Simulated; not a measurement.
# YSi2NiPt, HSE06: a self-consistent calculation at fixed positions

Program: an electronic-structure code (development build), plane waves with its own PAW datasets. The cell is a crystal's, with a point defect. It was generated, and needn't be a real material.

## Input

Lengths are in Å, energies in eV and positions fractional. Keys for the starting density, mixing and convergence are left out.

```yaml
crystal:
  lattice:
    - [-0.060288, 4.10877, -0.097795]
    - [4.180106, -0.060288, 0.030107]
    - [2.024403, 2.139575, -4.883616]
  atoms:
    - { symbol: "Y", position: [0.009809, 0.030678, 0.992805] }
    - { symbol: Si, position: [0.375062, 0.359588, 0.247301] }
    - { symbol: Si, position: [0.673761, 0.63082, 0.746918] }
    - { symbol: Ni, position: [0.758344, 0.2366, 0.482748], spin: 2.0 }
    - { symbol: Pt, position: [0.169424, 0.735632, 0.504475] }
kpoints:
  mp_grid: { grid: [5, 5, 4], shift: [0, 0, 0] }
magnetization:
  spin_polarized: true
scf:
  occupations: { method: gaussian, width: 0.0353 }
hamiltonian:
  pseudopotentials: { kind: paw }
  xc: hse06
basis:
  ecutwfc: 420
```

## Result

- Free energy: -23489.1451 eV per cell, -4697.8290 eV per atom (its zero depends on the PAW datasets)
- Energy extrapolated to zero smearing: -23489.1447 eV per cell
- Valence electrons: 55
- k-points at the start of the run: 51
- Spin: collinear
- Total spin moment of the cell: about 1.0 μB

Electrons near each atom are the smooth valence density's integral over a sphere (radii in Å: Y 1.40, Si 1.40, Ni 1.38, Pt 1.40). The spheres may overlap, only waves up to 11 Å⁻¹ are summed, and the values aren't ionic charges. The spin moments are the program's own, from other spheres that don't overlap.

| Atom | Electrons | Spin moment, μB |
|---|---|---|
| Y 1 | 8.80 | 0.03 |
| Si 2 | 3.75 | 0.01 |
| Si 3 | 4.85 | 0.01 |
| Ni 4 | 17.82 | 0.82 |
| Pt 5 | 17.63 | 0.07 |

Long-wave Fourier components of the smooth valence density, as its integral over the cell times exp(-iG·r), in electrons:

| h k l | d, Å | Re | Im |
|---|---|---|---|
| 0 0 1 | 4.845 | -22.7 | -0.95 |
| 0 1 0 | 3.856 | 4.15 | -3.31 |
| 1 0 1 | 3.845 | -1.54 | -3.11 |
| 0 1 1 | 3.818 | 1.69 | 0.57 |
| 1 0 0 | 3.717 | 11.5 | 3.56 |
| 1 -1 0 | 2.971 | -16.2 | -2.31 |
| 1 1 1 | 2.887 | -15.4 | -8.86 |
| 1 0 2 | 2.599 | 7.04 | 4.05 |
| 1 -1 1 | 2.583 | 25.5 | 3.92 |
| 0 1 -1 | 2.572 | 6.50 | 2.32 |
| 0 1 2 | 2.539 | 8.31 | -3.14 |
| 1 1 2 | 2.507 | 23.9 | 7.01 |
| 1 -1 -1 | 2.485 | 23.8 | 1.27 |
| 1 0 -1 | 2.482 | -1.77 | -5.14 |

This state isn't known to be the ground state.
